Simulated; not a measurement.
# SrBi3, PBE: a self-consistent calculation at fixed positions

Program: an electronic-structure code (development build), plane waves with its own PAW datasets. The cell is a known structure type with other elements put in, then strained and with its atoms displaced. It was generated, and needn't be a real material.

## Input

Lengths are in Å, energies in eV and positions fractional. Keys for the starting density, mixing and convergence are left out.

```yaml
crystal:
  lattice:
    - [4.866147, 0.082207, -0.047091]
    - [0.082207, 4.896146, -0.005784]
    - [-0.047091, -0.005784, 4.892385]
  atoms:
    - { symbol: Sr, position: [0.988224, 0.004431, 0.00893] }
    - { symbol: Bi, position: [0.994157, 0.494159, 0.520803] }
    - { symbol: Bi, position: [0.503036, 0.999256, 0.512137] }
    - { symbol: Bi, position: [0.506392, 0.501975, 0.999297] }
kpoints:
  mp_grid: { grid: [4, 4, 4], shift: [0.0, 0.5, 0.5] }
magnetization:
  spin_polarized: false
scf:
  occupations: { method: fermi_dirac }
  lower_state_search: "off"
hamiltonian:
  pseudopotentials: { kind: paw }
  xc: pbe
basis:
  ecutwfc: 420
```

## Result

- Free energy: -40735.3172 eV per cell, -10183.8293 eV per atom (its zero depends on the PAW datasets)
- Energy extrapolated to zero smearing: -40735.2752 eV per cell
- Valence electrons: 55
- k-points at the start of the run: 32
- Spin: not polarised

Electrons near each atom are the smooth valence density's integral over a sphere (radii in Å: Sr 1.40, Bi 1.40). The spheres may overlap, only waves up to 11 Å⁻¹ are summed, and the values aren't ionic charges.

| Atom | Electrons |
|---|---|
| Sr 1 | 8.11 |
| Bi 2 | 12.85 |
| Bi 3 | 12.86 |
| Bi 4 | 12.86 |

Long-wave Fourier components of the smooth valence density, as its integral over the cell times exp(-iG·r), in electrons:

| h k l | d, Å | Re | Im |
|---|---|---|---|
| 0 1 0 | 4.894 | -4.37 | -0.42 |
| 0 0 1 | 4.892 | -4.26 | 2.02 |
| 1 0 0 | 4.863 | -4.39 | 1.62 |
| 1 1 0 | 3.509 | -3.76 | -0.77 |
| 1 0 -1 | 3.483 | -3.68 | 0.11 |
| 0 1 -1 | 3.463 | -3.87 | 1.07 |
| 0 1 1 | 3.457 | -3.80 | -0.57 |
| 1 0 1 | 3.416 | -3.73 | 0.42 |
| 1 -1 0 | 3.393 | -3.75 | 0.51 |
| 1 1 -1 | 2.872 | 26.6 | 2.00 |
| 1 1 1 | 2.831 | 26.3 | -1.49 |
| 1 -1 -1 | 2.804 | 25.9 | 1.76 |
| 1 -1 1 | 2.772 | 25.6 | -1.64 |
| 0 2 0 | 2.447 | 21.7 | 0.16 |

This state isn't known to be the ground state.
